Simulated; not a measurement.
# Cu2Sc2O4, r2SCAN +U: a self-consistent calculation at fixed positions

Program: an electronic-structure code (development build), plane waves with its own PAW datasets. The cell matches entry 4000166 of the Crystallography Open Database, at 0.994 times its volume per atom.

## Input

Lengths are in Å, energies in eV and positions fractional. Keys for the starting density, mixing and convergence are left out.

```yaml
crystal:
  lattice:
    - [3.22876419, 0.0, 0.0]
    - [-1.61438209, 2.79619341, 0.0]
    - [0.0, 0.0, 11.39851449]
  atoms:
    - { symbol: Cu, position: [0.3333, 0.6667, 0.25] }
    - { symbol: Cu, position: [0.6666, 0.3333, 0.75] }
    - { symbol: Sc, position: [0.0, 0.0, 0.0] }
    - { symbol: Sc, position: [0.0, 0.0, 0.5] }
    - { symbol: O, position: [0.3333, 0.6667, 0.08984] }
    - { symbol: O, position: [0.6666, 0.3333, 0.58984] }
    - { symbol: O, position: [0.3333, 0.6667, 0.41016] }
    - { symbol: O, position: [0.6667, 0.3334, 0.91016] }
kpoints:
  mp_grid: { grid: [6, 6, 2], shift: [0.0, 0.0, 0.5] }
magnetization:
  spin_polarized: true
scf:
  occupations: { method: fermi_dirac }
hamiltonian:
  pseudopotentials: { kind: paw }
  xc: r2scan
  hubbard: { projectors: atomic, sites: [{ species: Cu, l: d, u_eff: 1.54 }] }
basis:
  ecutwfc: 500
```

## Result

- Free energy: -19828.0246 eV per cell, -2478.5031 eV per atom (its zero depends on the PAW datasets)
- Energy extrapolated to zero smearing: -19828.0246 eV per cell
- Valence electrons: 84
- k-points at the start of the run: 36
- Spin: collinear, with every site's spin moment under 0.01 μB

Electrons near each atom are the smooth valence density's integral over a sphere (radii in Å: Cu 1.40, Sc 1.40, O 0.95). The spheres may overlap, only waves up to 11 Å⁻¹ are summed, and the values aren't ionic charges.

| Atom | Electrons |
|---|---|
| Cu 1 | 19.05 |
| Cu 2 | 19.05 |
| Sc 3 | 9.88 |
| Sc 4 | 9.88 |
| O 5 | 5.81 |
| O 6 | 5.81 |
| O 7 | 5.81 |
| O 8 | 5.81 |

Long-wave Fourier components of the smooth valence density, as its integral over the cell times exp(-iG·r), in electrons:

| h k l | d, Å | Re | Im |
|---|---|---|---|
| 0 0 2 | 5.699 | -7.25 | 0.00 |
| 0 0 4 | 2.850 | 29.6 | 0.00 |
| 0 1 0 | 2.796 | -11.0 | 0.00 |
| 1 0 0 | 2.796 | -11.0 | -0.01 |
| 1 -1 0 | 2.796 | -11.0 | -0.01 |
| 0 1 1 | 2.716 | 31.8 | 0.00 |
| 0 1 -1 | 2.716 | -31.8 | 0.00 |
| 1 0 1 | 2.716 | -31.8 | -0.01 |
| 1 0 -1 | 2.716 | 31.8 | 0.01 |
| 1 -1 1 | 2.716 | 31.8 | 0.01 |
| 1 -1 -1 | 2.716 | -31.8 | -0.01 |
| 0 1 2 | 2.510 | 20.5 | 0.00 |
| 0 1 -2 | 2.510 | 20.5 | 0.00 |
| 1 0 2 | 2.510 | 20.5 | 0.01 |

This state isn't known to be the ground state.
